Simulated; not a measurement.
# WBr2, a composed functional: a self-consistent calculation at fixed positions

Program: an electronic-structure code (development build), plane waves with its own PAW datasets. The cell is a known structure type with other elements put in, at an estimated volume. It was generated, and needn't be a real material.

## Input

Lengths are in Å, energies in eV and positions fractional. Keys for the starting density, mixing and convergence are left out.

```yaml
crystal:
  lattice:
    - [0.0, 3.85956465, 0.0]
    - [3.85956465, 0.0, 0.0]
    - [1.92978182, 1.92978182, -5.18483665]
  atoms:
    - { symbol: W, position: [0.0, 0.0, 0.0] }
    - { symbol: Br, position: [0.333, 0.333, 0.334] }
    - { symbol: Br, position: [0.667, 0.667, 0.666] }
kpoints:
  mp_grid: { grid: [5, 5, 4], shift: [0.0, 0.0, 0.5] }
magnetization:
  spin_polarized: false
scf:
  occupations: { method: fermi_dirac }
  lower_state_search: "off"
hamiltonian:
  pseudopotentials: { kind: paw }
  xc: { exchange: r2scan, correlation: pbe }
basis:
  ecutwfc: 500
```

## Result

- Free energy: -15974.6906 eV per cell, -5324.8969 eV per atom (its zero depends on the PAW datasets)
- Energy extrapolated to zero smearing: -15974.6475 eV per cell
- Valence electrons: 28
- k-points at the start of the run: 30
- Spin: not polarised

Electrons near each atom are the smooth valence density's integral over a sphere (radii in Å: W 1.40, Br 1.40). The spheres may overlap, only waves up to 11 Å⁻¹ are summed, and the values aren't ionic charges.

| Atom | Electrons |
|---|---|
| W 1 | 11.71 |
| Br 2 | 6.03 |
| Br 3 | 6.03 |

Long-wave Fourier components of the smooth valence density, as its integral over the cell times exp(-iG·r), in electrons:

| h k l | d, Å | Re | Im |
|---|---|---|---|
| 0 0 1 | 5.185 | 5.63 | 0.00 |
| 0 1 1 | 3.617 | 4.87 | 0.00 |
| 1 0 1 | 3.617 | 4.87 | 0.00 |
| 0 1 0 | 3.617 | 4.87 | 0.00 |
| 1 0 0 | 3.617 | 4.87 | 0.00 |
| 1 1 1 | 2.729 | 11.2 | 0.00 |
| 1 -1 0 | 2.729 | 11.2 | 0.00 |
| 0 0 2 | 2.592 | 4.10 | 0.00 |
| 0 1 -1 | 2.575 | 10.0 | 0.00 |
| 1 0 -1 | 2.575 | 10.0 | 0.00 |
| 0 1 2 | 2.575 | 10.0 | 0.00 |
| 1 0 2 | 2.575 | 10.0 | 0.00 |
| 1 1 0 | 2.415 | 3.76 | 0.00 |
| 1 -1 1 | 2.415 | 3.76 | 0.00 |

This state isn't known to be the ground state.
